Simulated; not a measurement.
# PuCl3, PBE: a self-consistent calculation at fixed positions

Program: an electronic-structure code (development build), plane waves with its own PAW datasets. The cell is a known structure type with other elements put in, at an estimated volume. It was generated, and needn't be a real material.

## Input

Lengths are in Å, energies in eV and positions fractional. Keys for the starting density, mixing and convergence are left out.

```yaml
crystal:
  lattice:
    - [5.042852, 0.0, 0.0]
    - [0.0, 5.042852, 0.0]
    - [0.0, 0.0, 5.042852]
  atoms:
    - { symbol: Pu, position: [0.0, 0.0, 0.0] }
    - { symbol: Cl, position: [0.5, 0.0, 0.0] }
    - { symbol: Cl, position: [0.0, 0.5, 0.0] }
    - { symbol: Cl, position: [0.0, 0.0, 0.5] }
kpoints:
  mp_grid: { grid: [4, 4, 4], shift: [0.5, 0.5, 0.5] }
magnetization:
  spin_polarized: false
scf:
  occupations: { method: fermi_dirac }
  lower_state_search: "off"
hamiltonian:
  pseudopotentials: { kind: paw }
  xc: pbe
basis:
  ecutwfc: 420
```

## Result

- Free energy: -18314.7727 eV per cell, -4578.6932 eV per atom (its zero depends on the PAW datasets)
- Energy extrapolated to zero smearing: -18314.4983 eV per cell
- Valence electrons: 37
- k-points at the start of the run: 4
- Spin: not polarised

Electrons near each atom are the smooth valence density's integral over a sphere (radii in Å: Pu 1.40, Cl 1.28). The spheres may overlap, only waves up to 11 Å⁻¹ are summed, and the values aren't ionic charges.

| Atom | Electrons |
|---|---|
| Pu 1 | 13.52 |
| Cl 2 | 6.37 |
| Cl 3 | 6.37 |
| Cl 4 | 6.37 |

Long-wave Fourier components of the smooth valence density, as the integral over the cell of the density times exp(-iG·r), in electrons:

| h k l | d, Å | Re | Im |
|---|---|---|---|
| 0 0 1 | 5.043 | 17.2 | 0.00 |
| 0 1 0 | 5.043 | 17.2 | 0.00 |
| 1 0 0 | 5.043 | 17.2 | 0.00 |
| 0 1 1 | 3.566 | 4.74 | 0.00 |
| 0 1 -1 | 3.566 | 4.74 | 0.00 |
| 1 0 1 | 3.566 | 4.74 | 0.00 |
| 1 0 -1 | 3.566 | 4.74 | 0.00 |
| 1 1 0 | 3.566 | 4.74 | 0.00 |
| 1 -1 0 | 3.566 | 4.74 | 0.00 |
| 1 1 1 | 2.912 | -2.89 | 0.00 |
| 1 1 -1 | 2.912 | -2.89 | 0.00 |
| 1 -1 1 | 2.912 | -2.89 | 0.00 |
| 1 -1 -1 | 2.912 | -2.89 | 0.00 |
| 0 0 2 | 2.521 | 13.7 | 0.00 |

This state isn't known to be the ground state.
